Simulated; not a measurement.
# Ru2W2, a composed functional: a self-consistent calculation at fixed positions

Program: an electronic-structure code (development build), plane waves with its own PAW datasets. The cell is a known structure type with other elements put in, at an estimated volume. It was generated, and needn't be a real material.

## Input

Lengths are in Å, energies in eV and positions fractional. Keys for the starting density, mixing and convergence are left out.

```yaml
crystal:
  lattice:
    - [4.015646, 0.0, 0.0]
    - [0.0, 4.015646, 0.0]
    - [0.0, 0.0, 3.771835]
  atoms:
    - { symbol: Ru, position: [0.0, 0.0, 0.0] }
    - { symbol: W, position: [0.0, 0.5, 0.5] }
    - { symbol: W, position: [0.5, 0.0, 0.5] }
    - { symbol: Ru, position: [0.5, 0.5, 0.0] }
kpoints:
  mp_grid: { grid: [3, 3, 3], shift: [0, 0, 0] }
magnetization:
  spin_polarized: false
scf:
  occupations: { method: gaussian, width: 0.015 }
hamiltonian:
  pseudopotentials: { kind: paw }
  xc:
    exchange: pbe
    correlation: pbe
    exx: { coeff: 0.177, omega: 0.282 }
basis:
  ecutwfc: 420
```

## Result

The hybrid ran on the mesh above. Its free energy and density were then corrected to a 5×5×5 mesh, by adding the change that a PBE run showed between the two meshes.

- Free energy: -32530.3088 eV per cell, -8132.5772 eV per atom (its zero depends on the PAW datasets)
- Valence electrons: 60
- k-points at the start of the run: 6
- Spin: not polarised

Electrons near each atom are the smooth valence density's integral over a sphere (radii in Å: Ru 1.40, W 1.40). The spheres may overlap, only waves up to 11 Å⁻¹ are summed, and the values aren't ionic charges.

| Atom | Electrons |
|---|---|
| Ru 1 | 15.42 |
| W 2 | 12.49 |
| W 3 | 12.49 |
| Ru 4 | 15.42 |

Long-wave Fourier components of the smooth valence density, as its integral over the cell times exp(-iG·r), in electrons:

| h k l | d, Å | Re | Im |
|---|---|---|---|
| 0 0 1 | 3.772 | 4.82 | 0.00 |
| 1 1 0 | 2.840 | 4.73 | 0.00 |
| 1 -1 0 | 2.840 | 4.73 | 0.00 |
| 1 1 1 | 2.268 | 23.6 | 0.00 |
| 1 1 -1 | 2.268 | 23.6 | 0.00 |
| 1 -1 1 | 2.268 | 23.6 | 0.00 |
| 1 -1 -1 | 2.268 | 23.6 | 0.00 |
| 0 2 0 | 2.008 | 19.2 | 0.00 |
| 2 0 0 | 2.008 | 19.2 | 0.00 |
| 0 0 2 | 1.886 | 17.1 | 0.00 |
| 0 2 1 | 1.772 | 3.28 | 0.00 |
| 0 2 -1 | 1.772 | 3.28 | 0.00 |
| 2 0 1 | 1.772 | 3.28 | 0.00 |
| 2 0 -1 | 1.772 | 3.28 | 0.00 |

This state isn't known to be the ground state.
